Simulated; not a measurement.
# Mn3Fe3As3, BLYP: a self-consistent calculation at fixed positions

Program: an electronic-structure code (development build), plane waves with its own PAW datasets. The cell is a known structure type with other elements put in, then strained and with its atoms displaced. It was generated, and needn't be a real material.

## Input

Lengths are in Å, energies in eV and positions fractional. Keys for the starting density, mixing and convergence are left out.

```yaml
crystal:
  lattice:
    - [6.502567, -0.363688, -0.266957]
    - [-3.566247, 5.88122, 0.070259]
    - [-0.152959, -0.041826, 3.816164]
  atoms:
    - { symbol: Mn, position: [0.589748, 0.006966, 0.487099] }
    - { symbol: Mn, position: [0.44209, 0.422117, 0.511024] }
    - { symbol: Mn, position: [0.011203, 0.561609, 0.475989] }
    - { symbol: Fe, position: [0.252795, 0.991431, 0.028794] }
    - { symbol: Fe, position: [0.732757, 0.72281, 0.001952] }
    - { symbol: Fe, position: [0.990087, 0.24583, 0.003395] }
    - { symbol: As, position: [0.003786, 0.995759, 0.54322] }
    - { symbol: As, position: [0.327081, 0.66694, 0.009513] }
    - { symbol: As, position: [0.698144, 0.336611, 0.012036] }
kpoints:
  mp_grid: { grid: [4, 3, 5], shift: [0.5, 0.5, 0.0] }
magnetization:
  spin_polarized: false
scf:
  occupations: { method: fermi_dirac, width: 0.0842 }
  lower_state_search: "off"
hamiltonian:
  pseudopotentials: { kind: paw }
  xc: blyp
basis:
  ecutwfc: 420
```

## Result

- Free energy: -39778.4504 eV per cell, -4419.8278 eV per atom (its zero depends on the PAW datasets)
- Energy extrapolated to zero smearing: -39778.1713 eV per cell
- Valence electrons: 138
- k-points at the start of the run: 30
- Spin: not polarised

Electrons near each atom are the smooth valence density's integral over a sphere (radii in Å: Mn 1.40, Fe 1.40, As 1.40). The spheres may overlap, only waves up to 11 Å⁻¹ are summed, and the values aren't ionic charges.

| Atom | Electrons |
|---|---|
| Mn 1 | 14.22 |
| Mn 2 | 14.15 |
| Mn 3 | 14.37 |
| Fe 4 | 15.65 |
| Fe 5 | 15.67 |
| Fe 6 | 15.72 |
| As 7 | 14.25 |
| As 8 | 14.27 |
| As 9 | 14.37 |

Long-wave Fourier components of the smooth valence density, as its integral over the cell times exp(-iG·r), in electrons:

| h k l | d, Å | Re | Im |
|---|---|---|---|
| 1 -1 0 | 5.903 | -0.62 | 0.34 |
| 0 1 0 | 5.671 | 1.28 | -0.76 |
| 1 0 0 | 5.358 | 4.91 | 2.74 |
| 0 0 1 | 3.805 | 15.1 | -3.16 |
| 1 -2 0 | 3.435 | 5.20 | -7.56 |
| 1 -1 -1 | 3.291 | -1.25 | -6.72 |
| 1 0 -1 | 3.231 | 1.64 | -1.00 |
| 2 -1 0 | 3.228 | 1.03 | 6.31 |
| 0 1 -1 | 3.203 | -2.84 | 0.44 |
| 0 1 1 | 3.119 | -1.33 | 3.18 |
| 1 1 0 | 3.114 | 9.49 | -9.69 |
| 1 -1 1 | 3.113 | -4.72 | 6.82 |
| 1 0 1 | 2.988 | -0.46 | 2.05 |
| 2 -2 0 | 2.951 | 16.2 | -6.22 |

This state isn't known to be the ground state.
